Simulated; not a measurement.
# Ti2As2Te2, PBE with spin-orbit coupling: a self-consistent calculation at fixed positions

Program: an electronic-structure code (development build), plane waves with its own PAW datasets. The cell matches entry 4313611 of the Crystallography Open Database, at 0.977 times its volume per atom.

## Input

Lengths are in Å, energies in eV and positions fractional. Keys for the starting density, mixing and convergence are left out.

```yaml
crystal:
  lattice:
    - [0.0, 5.208828, 0.0]
    - [3.545587, 0.0, 0.0]
    - [1.772794, 2.604414, -6.347921]
  atoms:
    - { symbol: Ti, position: [0.11847, 0.61847, 0.76306] }
    - { symbol: Ti, position: [0.88153, 0.38153, 0.23694] }
    - { symbol: As, position: [0.25672, 0.0, 0.0] }
    - { symbol: As, position: [0.74328, 0.0, 0.0] }
    - { symbol: Te, position: [0.29073, 0.29073, 0.41854] }
    - { symbol: Te, position: [0.70927, 0.70927, 0.58146] }
kpoints:
  mp_grid: { grid: [4, 5, 3], shift: [0.5, 0.0, 0.0] }
magnetization:
  noncollinear: true
  spin_orbit: true
scf:
  occupations: { method: fermi_dirac }
hamiltonian:
  pseudopotentials: { kind: paw_fr }
  xc: pbe
basis:
  ecutwfc: 420
```

## Result

- Free energy: -28681.4699 eV per cell, -4780.2450 eV per atom (its zero depends on the PAW datasets)
- Energy extrapolated to zero smearing: -28681.4570 eV per cell
- Valence electrons: 86
- k-points at the start of the run: 30
- Spin: spinor wavefunctions, with every site's spin moment under 0.01 μB

Electrons near each atom are the smooth valence density's integral over a sphere (radii in Å: Ti 1.40, As 1.40, Te 1.40). The spheres may overlap, only waves up to 11 Å⁻¹ are summed, and the values aren't ionic charges.

| Atom | Electrons |
|---|---|
| Ti 1 | 11.00 |
| Ti 2 | 11.00 |
| As 3 | 14.20 |
| As 4 | 14.20 |
| Te 5 | 14.21 |
| Te 6 | 14.21 |

Long-wave Fourier components of the smooth valence density, as its integral over the cell times exp(-iG·r), in electrons:

| h k l | d, Å | Re | Im |
|---|---|---|---|
| 0 0 1 | 6.348 | 4.47 | 0.00 |
| 1 0 0 | 4.819 | 6.73 | 0.00 |
| 1 0 1 | 4.819 | 6.73 | 0.00 |
| 0 1 0 | 3.415 | 4.63 | 0.00 |
| 0 1 1 | 3.415 | 4.63 | 0.00 |
| 1 0 2 | 3.284 | 3.59 | 0.00 |
| 1 0 -1 | 3.284 | 3.59 | 0.00 |
| 0 0 2 | 3.174 | 16.0 | 0.00 |
| 1 1 1 | 2.931 | 3.29 | 0.00 |
| 1 -1 0 | 2.931 | 3.29 | 0.00 |
| 0 1 2 | 2.718 | 38.8 | 0.00 |
| 0 1 -1 | 2.718 | 38.8 | 0.00 |
| 1 1 0 | 2.661 | -16.5 | 0.00 |
| 1 1 2 | 2.661 | -16.5 | 0.00 |

This state isn't known to be the ground state.
